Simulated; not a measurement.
# Os3Pd4La2, r2SCAN: a self-consistent calculation at fixed positions

Program: an electronic-structure code (development build), plane waves with its own PAW datasets. The cell is a crystal's, with a point defect. It was generated, and needn't be a real material.

## Input

Lengths are in Å, energies in eV and positions fractional. Keys for the starting density, mixing and convergence are left out.

```yaml
crystal:
  lattice:
    - [-2.062303, 2.036523, 5.087454]
    - [4.18211, 0.006121, 0.021447]
    - [2.074545, 6.197696, -5.119129]
  atoms:
    - { symbol: Os, position: [0.113247, 0.21451, 0.606576] }
    - { symbol: Os, position: [0.380753, 0.790352, 0.896973] }
    - { symbol: Os, position: [0.887908, 0.751234, 0.3753] }
    - { symbol: Pd, position: [0.057072, 0.39111, 0.302169] }
    - { symbol: Pd, position: [0.581607, 0.387635, 0.797905] }
    - { symbol: Pd, position: [0.473527, 0.648808, 0.18936] }
    - { symbol: Pd, position: [0.913159, 0.615952, 0.665854] }
    - { symbol: La, position: [0.018734, 0.044586, 0.982423] }
    - { symbol: La, position: [0.488195, 0.976591, 0.505462] }
kpoints:
  mp_grid: { grid: [4, 5, 3], shift: [0.5, 0.0, 0.5] }
magnetization:
  spin_polarized: false
scf:
  occupations: { method: fermi_dirac, width: 0.1095 }
  lower_state_search: "off"
hamiltonian:
  pseudopotentials: { kind: paw }
  xc: r2scan
basis:
  ecutwfc: 500
```

## Result

- Free energy: -74661.0187 eV per cell, -8295.6687 eV per atom (its zero depends on the PAW datasets)
- Energy extrapolated to zero smearing: -74660.8506 eV per cell
- Valence electrons: 142
- k-points at the start of the run: 30
- Spin: not polarised

Electrons near each atom are the smooth valence density's integral over a sphere (radii in Å: Os 1.40, Pd 1.40, La 1.40). The spheres may overlap, only waves up to 11 Å⁻¹ are summed, and the values aren't ionic charges.

| Atom | Electrons |
|---|---|
| Os 1 | 15.12 |
| Os 2 | 15.02 |
| Os 3 | 15.29 |
| Pd 4 | 17.77 |
| Pd 5 | 17.70 |
| Pd 6 | 17.76 |
| Pd 7 | 18.05 |
| La 8 | 8.23 |
| La 9 | 8.26 |

Long-wave Fourier components of the smooth valence density, as its integral over the cell times exp(-iG·r), in electrons:

| h k l | d, Å | Re | Im |
|---|---|---|---|
| 0 0 1 | 7.657 | -12.8 | 7.94 |
| 1 0 0 | 5.227 | 9.24 | -2.87 |
| 1 0 -1 | 5.106 | -23.7 | -0.62 |
| 0 1 0 | 3.884 | -22.8 | 13.0 |
| 1 -1 -1 | 3.856 | -32.9 | 12.5 |
| 0 0 2 | 3.828 | -21.8 | 6.62 |
| 1 0 1 | 3.808 | -31.3 | -12.7 |
| 0 1 1 | 3.676 | 13.0 | 9.08 |
| 1 0 -2 | 3.670 | 6.12 | -2.58 |
| 1 -1 0 | 3.656 | 6.58 | 3.41 |
| 0 1 -1 | 3.284 | -7.44 | 3.56 |
| 1 -1 -2 | 3.265 | -6.68 | 12.8 |
| 0 1 2 | 2.938 | 27.9 | 4.02 |
| 1 -1 1 | 2.929 | 25.9 | 5.37 |

This state isn't known to be the ground state.
